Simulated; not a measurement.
# CuTm, r2SCAN: a self-consistent calculation at fixed positions

Program: an electronic-structure code (development build), plane waves with its own PAW datasets. The cell is a known structure type with other elements put in, then strained and with its atoms displaced. It was generated, and needn't be a real material.

## Input

Lengths are in Å, energies in eV and positions fractional. Keys for the starting density, mixing and convergence are left out.

```yaml
crystal:
  lattice:
    - [3.419679, -0.1654, 0.010008]
    - [-0.1654, 3.330554, -0.000526]
    - [0.010008, -0.000526, 3.511504]
  atoms:
    - { symbol: Cu, position: [0.005065, 0.963113, 0.981981] }
    - { symbol: Tm, position: [0.503069, 0.573398, 0.527383] }
kpoints:
  mp_grid: { grid: [5, 5, 5], shift: [0.5, 0.0, 0.5] }
magnetization:
  spin_polarized: false
scf:
  occupations: { method: fermi_dirac }
  lower_state_search: standard
hamiltonian:
  pseudopotentials: { kind: paw }
  xc: r2scan
basis:
  ecutwfc: 500
```

## Result

- Free energy: -19553.2818 eV per cell, -9776.6409 eV per atom (its zero depends on the PAW datasets)
- Energy extrapolated to zero smearing: -19553.1419 eV per cell
- Valence electrons: 42
- k-points at the start of the run: 63
- Spin: not polarised

Electrons near each atom are the smooth valence density's integral over a sphere (radii in Å: Cu 1.40, Tm 1.40). The spheres may overlap, only waves up to 11 Å⁻¹ are summed, and the values aren't ionic charges.

| Atom | Electrons |
|---|---|
| Cu 1 | 18.55 |
| Tm 2 | 20.96 |

Long-wave Fourier components of the smooth valence density, as its integral over the cell times exp(-iG·r), in electrons:

| h k l | d, Å | Re | Im |
|---|---|---|---|
| 0 0 1 | 3.511 | -1.37 | 4.71 |
| 1 0 0 | 3.407 | -1.45 | -0.16 |
| 0 1 0 | 3.319 | -0.07 | 10.9 |
| 1 -1 0 | 2.503 | 25.5 | 2.55 |
| 1 0 1 | 2.452 | 26.6 | -1.55 |
| 1 0 -1 | 2.438 | 26.5 | 0.21 |
| 0 1 1 | 2.412 | 23.2 | -3.69 |
| 0 1 -1 | 2.412 | 26.0 | -2.37 |
| 1 1 0 | 2.269 | 23.8 | -3.55 |
| 1 -1 1 | 2.042 | -0.17 | -4.91 |
| 1 -1 -1 | 2.034 | 0.89 | -11.1 |
| 1 1 1 | 1.909 | 1.47 | 10.2 |
| 1 1 -1 | 1.902 | 0.21 | 4.33 |
| 0 0 2 | 1.756 | 19.4 | -1.11 |

This state isn't known to be the ground state.
